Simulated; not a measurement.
# Sb2Eu2Mn2F2, r2SCAN: a self-consistent calculation at fixed positions

Program: an electronic-structure code (development build), plane waves with its own PAW datasets. The cell matches entry 1548554 of the Crystallography Open Database, at 1.034 times its volume per atom.

## Input

Lengths are in Å, energies in eV and positions fractional. Keys for the starting density, mixing and convergence are left out.

```yaml
crystal:
  lattice:
    - [4.359645, 0.0, 0.0]
    - [0.0, 4.359645, 0.0]
    - [0.0, 0.0, 9.539762]
  atoms:
    - { symbol: Sb, position: [0.0, 0.5, 0.31903] }
    - { symbol: Sb, position: [0.5, 0.0, 0.68097] }
    - { symbol: Eu, position: [0.5, 0.0, 0.13954] }
    - { symbol: Eu, position: [0.0, 0.5, 0.86046] }
    - { symbol: Mn, position: [0.0, 0.0, 0.5] }
    - { symbol: Mn, position: [0.5, 0.5, 0.5] }
    - { symbol: F, position: [0.5, 0.5, 0.0] }
    - { symbol: F, position: [0.0, 0.0, 0.0] }
kpoints:
  mp_grid: { grid: [4, 4, 2], shift: [0.0, 0.0, 0.0] }
magnetization:
  spin_polarized: false
scf:
  occupations: { method: gaussian, width: 0.0246 }
  lower_state_search: standard
hamiltonian:
  pseudopotentials: { kind: paw }
  xc: r2scan
basis:
  ecutwfc: 500
```

## Result

- Free energy: -39975.4785 eV per cell, -4996.9348 eV per atom (its zero depends on the PAW datasets)
- Energy extrapolated to zero smearing: -39975.4719 eV per cell
- Valence electrons: 108
- k-points at the start of the run: 20 (the crystal's symmetry wasn't imposed)
- Spin: not polarised

Electrons near each atom are the smooth valence density's integral over a sphere (radii in Å: Sb 1.40, Eu 1.40, Mn 1.40, F 0.96). The spheres may overlap, only waves up to 11 Å⁻¹ are summed, and the values aren't ionic charges.

| Atom | Electrons |
|---|---|
| Sb 1 | 13.19 |
| Sb 2 | 13.19 |
| Eu 3 | 14.62 |
| Eu 4 | 14.62 |
| Mn 5 | 14.12 |
| Mn 6 | 14.12 |
| F 7 | 6.73 |
| F 8 | 6.73 |

Long-wave Fourier components of the smooth valence density, as its integral over the cell times exp(-iG·r), in electrons:

| h k l | d, Å | Re | Im |
|---|---|---|---|
| 0 0 1 | 9.540 | -6.91 | 0.00 |
| 0 0 2 | 4.770 | 18.1 | 0.00 |
| 0 1 1 | 3.965 | 0.00 | 1.58 |
| 0 1 -1 | 3.965 | 0.00 | -1.58 |
| 1 0 1 | 3.965 | 0.00 | -1.58 |
| 1 0 -1 | 3.965 | 0.00 | 1.58 |
| 0 1 2 | 3.218 | 0.00 | -34.4 |
| 0 1 -2 | 3.218 | 0.00 | 34.4 |
| 1 0 2 | 3.218 | 0.00 | 34.4 |
| 1 0 -2 | 3.218 | 0.00 | -34.4 |
| 0 0 3 | 3.180 | -9.96 | 0.00 |
| 1 1 0 | 3.083 | -5.76 | 0.00 |
| 1 -1 0 | 3.083 | -5.77 | 0.00 |
| 1 1 1 | 2.933 | -14.4 | 0.00 |

This state isn't known to be the ground state.
